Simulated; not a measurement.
# HoS2Cd, PBE: a self-consistent calculation at fixed positions

Program: an electronic-structure code (development build), plane waves with its own PAW datasets. The cell is a known structure type with other elements put in, then strained and with its atoms displaced. It was generated, and needn't be a real material.

## Input

Lengths are in Å, energies in eV and positions fractional. Keys for the starting density, mixing and convergence are left out.

```yaml
crystal:
  lattice:
    - [1.956661, 3.381867, 0.01645]
    - [-1.906056, 3.352651, 0.03343]
    - [-1.955081, 1.162343, 7.234616]
  atoms:
    - { symbol: Ho, position: [0.495638, 0.016111, 0.492505] }
    - { symbol: S, position: [0.228266, 0.539206, 0.693615] }
    - { symbol: S, position: [0.753406, 0.477351, 0.308447] }
    - { symbol: Cd, position: [0.007608, 0.979997, 0.009397] }
kpoints:
  mp_grid: { grid: [5, 6, 3], shift: [0.5, 0.5, 0.5] }
magnetization:
  spin_polarized: false
scf:
  occupations: { method: fermi_dirac }
  lower_state_search: "off"
hamiltonian:
  pseudopotentials: { kind: paw }
  xc: pbe
basis:
  ecutwfc: 420
```

## Result

- Free energy: -21379.7945 eV per cell, -5344.9486 eV per atom (its zero depends on the PAW datasets)
- Energy extrapolated to zero smearing: -21379.4658 eV per cell
- Valence electrons: 53
- k-points at the start of the run: 45
- Spin: not polarised

Electrons near each atom are the smooth valence density's integral over a sphere (radii in Å: Ho 1.40, S 1.32, Cd 1.40). The spheres may overlap, only waves up to 11 Å⁻¹ are summed, and the values aren't ionic charges.

| Atom | Electrons |
|---|---|
| Ho 1 | 19.12 |
| S 2 | 5.35 |
| S 3 | 5.42 |
| Cd 4 | 18.45 |

Long-wave Fourier components of the smooth valence density, as its integral over the cell times exp(-iG·r), in electrons:

| h k l | d, Å | Re | Im |
|---|---|---|---|
| 0 0 1 | 7.217 | -4.42 | -1.93 |
| 0 0 2 | 3.608 | 24.7 | -0.26 |
| 1 0 0 | 3.332 | 0.32 | -1.04 |
| 1 1 0 | 3.319 | 0.57 | 2.18 |
| 0 1 1 | 3.297 | 0.87 | 1.67 |
| 1 1 1 | 3.229 | 22.5 | -0.11 |
| 1 0 -1 | 3.220 | 22.5 | -0.50 |
| 0 1 0 | 3.168 | 22.1 | 0.62 |
| 1 0 1 | 2.862 | 30.4 | -0.19 |
| 0 1 2 | 2.855 | 30.2 | -0.27 |
| 1 1 -1 | 2.840 | 30.0 | 0.25 |
| 1 1 2 | 2.678 | 2.33 | -0.76 |
| 1 0 -2 | 2.661 | 2.43 | 1.88 |
| 0 1 -1 | 2.620 | 1.97 | 3.96 |

This state isn't known to be the ground state.
